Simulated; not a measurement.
# Si4La2, PBE: a self-consistent calculation at fixed positions

Program: an electronic-structure code (development build), plane waves with its own PAW datasets. The cell is strained, with displaced atoms. It was generated, and needn't be a real material.

## Input

Lengths are in Å, energies in eV and positions fractional. Keys for the starting density, mixing and convergence are left out.

```yaml
crystal:
  lattice:
    - [-0.035636, 4.21952, -0.043237]
    - [4.362506, -0.035636, -0.010011]
    - [2.179513, 2.161377, -6.82607]
  atoms:
    - { symbol: Si, position: [0.3996, 0.417885, 0.190597] }
    - { symbol: Si, position: [0.115269, 0.647239, 0.660388] }
    - { symbol: Si, position: [0.332713, 0.798964, 0.332833] }
    - { symbol: Si, position: [0.667888, 0.550603, 0.812655] }
    - { symbol: La, position: [0.957479, 0.029572, 0.02783] }
    - { symbol: La, position: [0.775314, 0.302867, 0.508349] }
kpoints:
  mp_grid: { grid: [5, 4, 3], shift: [0.5, 0.0, 0.0] }
magnetization:
  spin_polarized: false
scf:
  occupations: { method: fermi_dirac }
  lower_state_search: "off"
hamiltonian:
  pseudopotentials: { kind: paw }
  xc: pbe
basis:
  ecutwfc: 420
```

## Result

- Free energy: -15043.6952 eV per cell, -2507.2825 eV per atom (its zero depends on the PAW datasets)
- Energy extrapolated to zero smearing: -15043.6412 eV per cell
- Valence electrons: 38
- k-points at the start of the run: 31
- Spin: not polarised

Electrons near each atom are the smooth valence density's integral over a sphere (radii in Å: Si 1.40, La 1.40). The spheres may overlap, only waves up to 11 Å⁻¹ are summed, and the values aren't ionic charges.

| Atom | Electrons |
|---|---|
| Si 1 | 3.55 |
| Si 2 | 4.04 |
| Si 3 | 3.78 |
| Si 4 | 3.90 |
| La 5 | 8.31 |
| La 6 | 8.43 |

Long-wave Fourier components of the smooth valence density, as its integral over the cell times exp(-iG·r), in electrons:

| h k l | d, Å | Re | Im |
|---|---|---|---|
| 0 0 1 | 6.798 | -1.05 | -1.16 |
| 0 1 1 | 4.160 | 5.94 | -0.25 |
| 0 1 0 | 4.148 | -0.48 | -3.75 |
| 1 0 1 | 4.053 | 0.26 | -0.76 |
| 1 0 0 | 4.006 | 4.75 | 5.16 |
| 0 0 2 | 3.399 | 5.76 | -2.22 |
| 0 1 2 | 3.151 | 2.91 | -6.11 |
| 0 1 -1 | 3.135 | 5.64 | 3.96 |
| 1 0 2 | 3.120 | 5.38 | 3.24 |
| 1 -1 0 | 3.058 | -0.76 | 0.38 |
| 1 0 -1 | 3.057 | 4.38 | -2.91 |
| 1 1 1 | 3.007 | 0.73 | 0.58 |
| 1 -1 1 | 2.801 | 9.43 | 0.98 |
| 1 -1 -1 | 2.777 | 6.42 | 2.83 |

This state isn't known to be the ground state.
